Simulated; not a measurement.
# Pt2Ga6, PBE: a self-consistent calculation at fixed positions

Program: an electronic-structure code (development build), plane waves with its own PAW datasets. The cell is a known structure type with other elements put in, then strained and with its atoms displaced. It was generated, and needn't be a real material.

## Input

Lengths are in Å, energies in eV and positions fractional. Keys for the starting density, mixing and convergence are left out.

```yaml
crystal:
  lattice:
    - [3.366536, 0.124756, 0.008925]
    - [1.505228, -4.719052, 0.018303]
    - [-0.023506, 0.025542, -8.629342]
  atoms:
    - { symbol: Pt, position: [0.198654, 0.51228, 0.646303] }
    - { symbol: Pt, position: [0.721005, 0.488984, 0.13478] }
    - { symbol: Ga, position: [0.621134, 0.731289, 0.407664] }
    - { symbol: Ga, position: [0.372221, 0.285826, 0.914569] }
    - { symbol: Ga, position: [0.942198, 0.115245, 0.612697] }
    - { symbol: Ga, position: [0.065367, 0.889909, 0.1558] }
    - { symbol: Ga, position: [0.590143, 0.723404, 0.84222] }
    - { symbol: Ga, position: [0.384236, 0.238887, 0.355651] }
kpoints:
  mp_grid: { grid: [6, 4, 2], shift: [0.5, 0.0, 0.5] }
magnetization:
  spin_polarized: false
scf:
  occupations: { method: fermi_dirac }
  lower_state_search: "off"
hamiltonian:
  pseudopotentials: { kind: paw }
  xc: pbe
basis:
  ecutwfc: 420
```

## Result

- Free energy: -47746.4968 eV per cell, -5968.3121 eV per atom (its zero depends on the PAW datasets)
- Energy extrapolated to zero smearing: -47746.4558 eV per cell
- Valence electrons: 114
- k-points at the start of the run: 24
- Spin: not polarised

Electrons near each atom are the smooth valence density's integral over a sphere (radii in Å: Pt 1.40, Ga 1.40). The spheres may overlap, only waves up to 11 Å⁻¹ are summed, and the values aren't ionic charges.

| Atom | Electrons |
|---|---|
| Pt 1 | 17.11 |
| Pt 2 | 17.08 |
| Ga 3 | 12.06 |
| Ga 4 | 12.06 |
| Ga 5 | 12.03 |
| Ga 6 | 11.98 |
| Ga 7 | 12.08 |
| Ga 8 | 12.05 |

Long-wave Fourier components of the smooth valence density, as its integral over the cell times exp(-iG·r), in electrons:

| h k l | d, Å | Re | Im |
|---|---|---|---|
| 0 0 1 | 8.629 | -2.08 | -1.27 |
| 0 1 0 | 4.771 | -17.2 | -0.08 |
| 0 0 2 | 4.315 | -5.29 | -8.47 |
| 0 1 -1 | 4.187 | -7.21 | 7.16 |
| 0 1 1 | 4.165 | -2.07 | -2.43 |
| 1 0 0 | 3.245 | -9.48 | -1.51 |
| 0 1 -2 | 3.210 | 2.31 | -10.8 |
| 0 1 2 | 3.191 | 1.43 | -0.18 |
| 1 1 0 | 3.098 | -3.30 | -2.40 |
| 1 0 -1 | 3.041 | -14.4 | 2.31 |
| 1 0 1 | 3.034 | 3.97 | 6.66 |
| 1 1 -1 | 2.922 | 11.8 | -2.01 |
| 1 1 1 | 2.909 | -3.57 | -8.28 |
| 0 0 3 | 2.876 | -2.45 | 1.71 |

This state isn't known to be the ground state.
